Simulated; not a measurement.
# SnTl2Cl6, PBE: a self-consistent calculation at fixed positions

Program: an electronic-structure code (development build), plane waves with its own PAW datasets. The cell is strained, with displaced atoms. It was generated, and needn't be a real material.

## Input

Lengths are in Å, energies in eV and positions fractional. Keys for the starting density, mixing and convergence are left out.

```yaml
crystal:
  lattice:
    - [0.035403, 5.025816, 4.980528]
    - [5.068614, 0.001379, 5.014553]
    - [5.049068, 5.040294, 0.020926]
  atoms:
    - { symbol: Sn, position: [0.011551, 0.007045, 0.999756] }
    - { symbol: Tl, position: [0.223418, 0.245434, 0.291649] }
    - { symbol: Tl, position: [0.720806, 0.718496, 0.783237] }
    - { symbol: Cl, position: [0.755146, 0.222039, 0.259411] }
    - { symbol: Cl, position: [0.205377, 0.774489, 0.264152] }
    - { symbol: Cl, position: [0.256961, 0.745644, 0.770959] }
    - { symbol: Cl, position: [0.759955, 0.224116, 0.764518] }
    - { symbol: Cl, position: [0.256285, 0.238941, 0.75992] }
    - { symbol: Cl, position: [0.764792, 0.749268, 0.239666] }
kpoints:
  mp_grid: { grid: [3, 3, 3], shift: [0.0, 0.5, 0.0] }
magnetization:
  spin_polarized: false
scf:
  occupations: { method: fermi_dirac }
  lower_state_search: "off"
hamiltonian:
  pseudopotentials: { kind: paw }
  xc: pbe
basis:
  ecutwfc: 420
```

## Result

- Free energy: -35398.4538 eV per cell, -3933.1615 eV per atom (its zero depends on the PAW datasets)
- Energy extrapolated to zero smearing: -35398.4538 eV per cell
- Valence electrons: 82
- k-points at the start of the run: 14
- Spin: not polarised

Electrons near each atom are the smooth valence density's integral over a sphere (radii in Å: Sn 1.40, Tl 1.40, Cl 1.28). The spheres may overlap, only waves up to 11 Å⁻¹ are summed, and the values aren't ionic charges.

| Atom | Electrons |
|---|---|
| Sn 1 | 12.38 |
| Tl 2 | 11.08 |
| Tl 3 | 11.08 |
| Cl 4 | 6.23 |
| Cl 5 | 6.27 |
| Cl 6 | 6.20 |
| Cl 7 | 6.20 |
| Cl 8 | 6.23 |
| Cl 9 | 6.20 |

Long-wave Fourier components of the smooth valence density, as its integral over the cell times exp(-iG·r), in electrons:

| h k l | d, Å | Re | Im |
|---|---|---|---|
| 1 1 1 | 5.819 | 15.5 | -1.15 |
| 0 1 0 | 5.817 | 12.9 | -0.53 |
| 0 0 1 | 5.786 | 12.2 | 0.05 |
| 1 0 0 | 5.764 | 13.6 | -0.60 |
| 0 1 1 | 5.041 | 2.16 | 1.37 |
| 1 0 1 | 5.032 | 2.11 | -1.96 |
| 1 1 0 | 4.987 | 2.71 | -4.66 |
| 1 1 2 | 3.567 | 16.2 | -2.50 |
| 1 2 1 | 3.565 | 16.0 | 0.71 |
| 1 -1 0 | 3.556 | 17.0 | 0.19 |
| 0 1 -1 | 3.547 | 15.5 | 5.62 |
| 2 1 1 | 3.538 | 16.0 | 0.98 |
| 1 0 -1 | 3.526 | 14.9 | 7.43 |
| 1 2 2 | 3.047 | 1.95 | -0.96 |

This state isn't known to be the ground state.
